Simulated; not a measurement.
# Sr2O4Cu2, r2SCAN: a self-consistent calculation at fixed positions

Program: an electronic-structure code (development build), plane waves with its own PAW datasets. The cell is a known structure type with other elements put in, at an estimated volume. It was generated, and needn't be a real material.

## Input

Lengths are in Å, energies in eV and positions fractional. Keys for the starting density, mixing and convergence are left out.

```yaml
crystal:
  lattice:
    - [0.0, 2.97275828, 0.0]
    - [6.87216256, -2.97275828, 0.0]
    - [-0.058191, 1.48637914, -5.6738956]
  atoms:
    - { symbol: Sr, position: [0.5, 0.25, 0.5] }
    - { symbol: Sr, position: [0.5, 0.75, 0.5] }
    - { symbol: O, position: [0.3334, 0.44475, 0.2227] }
    - { symbol: O, position: [0.3334, 0.94475, 0.2227] }
    - { symbol: O, position: [0.6666, 0.05525, 0.7773] }
    - { symbol: O, position: [0.6666, 0.55525, 0.7773] }
    - { symbol: Cu, position: [0.0, 0.0, 0.0], spin: 1.0 }
    - { symbol: Cu, position: [0.0, 0.5, 0.0], spin: -1.0 }
kpoints:
  mp_grid: { grid: [7, 3, 3], shift: [0.5, 0.0, 0.0] }
magnetization:
  spin_polarized: true
scf:
  occupations: { method: fermi_dirac }
hamiltonian:
  pseudopotentials: { kind: paw }
  xc: r2scan
basis:
  ecutwfc: 500
```

## Result

- Free energy: -22650.5066 eV per cell, -2831.3133 eV per atom (its zero depends on the PAW datasets)
- Energy extrapolated to zero smearing: -22650.5059 eV per cell
- Valence electrons: 82
- k-points at the start of the run: 32
- Spin: collinear
- Total spin moment of the cell: about 0.0 μB

Electrons near each atom are the smooth valence density's integral over a sphere (radii in Å: Sr 1.40, O 0.95, Cu 1.40). The spheres may overlap, only waves up to 11 Å⁻¹ are summed, and the values aren't ionic charges. The spin moments are the program's own, from other spheres that don't overlap.

| Atom | Electrons | Spin moment, μB |
|---|---|---|
| Sr 1 | 8.13 | 0.00 |
| Sr 2 | 8.13 | 0.00 |
| O 3 | 5.68 | -0.17 |
| O 4 | 5.68 | 0.17 |
| O 5 | 5.68 | 0.17 |
| O 6 | 5.68 | -0.17 |
| Cu 7 | 18.82 | 0.65 |
| Cu 8 | 18.82 | -0.65 |

Long-wave Fourier components of the smooth valence density, as the integral over the cell of the density times exp(-iG·r), in electrons:

| h k l | d, Å | Re | Im |
|---|---|---|---|
| 0 0 1 | 5.674 | 23.3 | 0.00 |
| 0 2 0 | 3.436 | 34.8 | 0.00 |
| 0 2 -1 | 2.953 | 28.6 | 0.00 |
| 0 2 1 | 2.926 | 51.1 | 0.00 |
| 0 0 2 | 2.837 | 20.2 | 0.00 |
| 1 0 0 | 2.655 | 11.0 | 0.00 |
| 1 -2 1 | 2.655 | 11.0 | 0.00 |
| 1 0 1 | 2.650 | 19.6 | 0.00 |
| 1 -2 0 | 2.650 | 19.6 | 0.00 |
| 1 0 -1 | 2.217 | 41.3 | 0.00 |
| 1 -2 2 | 2.217 | 41.3 | 0.00 |
| 1 0 2 | 2.209 | 21.3 | 0.00 |
| 1 -2 -1 | 2.209 | 21.3 | 0.00 |
| 0 2 -2 | 2.199 | 5.97 | 0.00 |

This state isn't known to be the ground state.
